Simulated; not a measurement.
# Tm3TbInGe4Ni2, r2SCAN: a self-consistent calculation at fixed positions

Program: an electronic-structure code (development build), plane waves with its own PAW datasets. The cell is a crystal's, with a point defect. It was generated, and needn't be a real material.

## Input

Lengths are in Å, energies in eV and positions fractional. Keys for the starting density, mixing and convergence are left out.

```yaml
crystal:
  lattice:
    - [-0.050618, 4.151234, 0.008651]
    - [7.52589, -2.168089, 0.147793]
    - [2.040206, -0.040419, -6.571207]
  atoms:
    - { symbol: Tm, position: [0.447159, 0.828698, 0.3859] }
    - { symbol: Tm, position: [0.587184, 0.153592, 0.609523] }
    - { symbol: Tb, position: [0.3637, 0.67856, 0.921254] }
    - { symbol: Tm, position: [0.657483, 0.314705, 0.054258] }
    - { symbol: In, position: [0.978924, 0.99588, 0.02432] }
    - { symbol: Ge, position: [0.199519, 0.404397, 0.741867] }
    - { symbol: Ge, position: [0.838261, 0.611452, 0.268613] }
    - { symbol: Ge, position: [0.059036, 0.126338, 0.340195] }
    - { symbol: Ge, position: [0.938273, 0.875639, 0.657116] }
    - { symbol: Ni, position: [0.220003, 0.445914, 0.333553] }
    - { symbol: Ni, position: [0.804975, 0.56692, 0.639045] }
kpoints:
  mp_grid: { grid: [5, 3, 3], shift: [0.5, 0.5, 0.0] }
magnetization:
  spin_polarized: false
scf:
  occupations: { method: gaussian, width: 0.0223 }
  lower_state_search: standard
hamiltonian:
  pseudopotentials: { kind: paw }
  xc: r2scan
basis:
  ecutwfc: 500
```

## Result

- Free energy: -83237.8278 eV per cell, -7567.0753 eV per atom (its zero depends on the PAW datasets)
- Energy extrapolated to zero smearing: -83237.8208 eV per cell
- Valence electrons: 193
- k-points at the start of the run: 23
- Spin: not polarised

Electrons near each atom are the smooth valence density's integral over a sphere (radii in Å: Tm 1.40, Tb 1.40, In 1.40, Ge 1.40, Ni 1.38). The spheres may overlap, only waves up to 11 Å⁻¹ are summed, and the values aren't ionic charges.

| Atom | Electrons |
|---|---|
| Tm 1 | 21.01 |
| Tm 2 | 20.97 |
| Tb 3 | 16.95 |
| Tm 4 | 20.96 |
| In 5 | 11.60 |
| Ge 6 | 13.22 |
| Ge 7 | 13.26 |
| Ge 8 | 13.37 |
| Ge 9 | 13.38 |
| Ni 10 | 17.80 |
| Ni 11 | 17.89 |

Long-wave Fourier components of the smooth valence density, as its integral over the cell times exp(-iG·r), in electrons:

| h k l | d, Å | Re | Im |
|---|---|---|---|
| 0 1 0 | 7.207 | -16.1 | -0.32 |
| 0 0 1 | 6.611 | -21.6 | -2.93 |
| 0 1 1 | 5.725 | -10.1 | -7.48 |
| 0 1 -1 | 4.313 | -7.97 | -7.07 |
| 1 -1 0 | 4.012 | -7.49 | 3.53 |
| 1 0 0 | 3.965 | -4.32 | 7.80 |
| 0 2 1 | 3.612 | -3.27 | 9.00 |
| 0 2 0 | 3.603 | -0.06 | -1.23 |
| 1 -1 -1 | 3.562 | -8.02 | -0.90 |
| 1 0 1 | 3.513 | -10.8 | -0.78 |
| 0 1 2 | 3.380 | -3.97 | -9.68 |
| 1 -1 1 | 3.312 | 15.6 | -4.55 |
| 0 0 2 | 3.306 | -5.26 | -2.88 |
| 1 0 -1 | 3.298 | 9.72 | 2.65 |

This state isn't known to be the ground state.
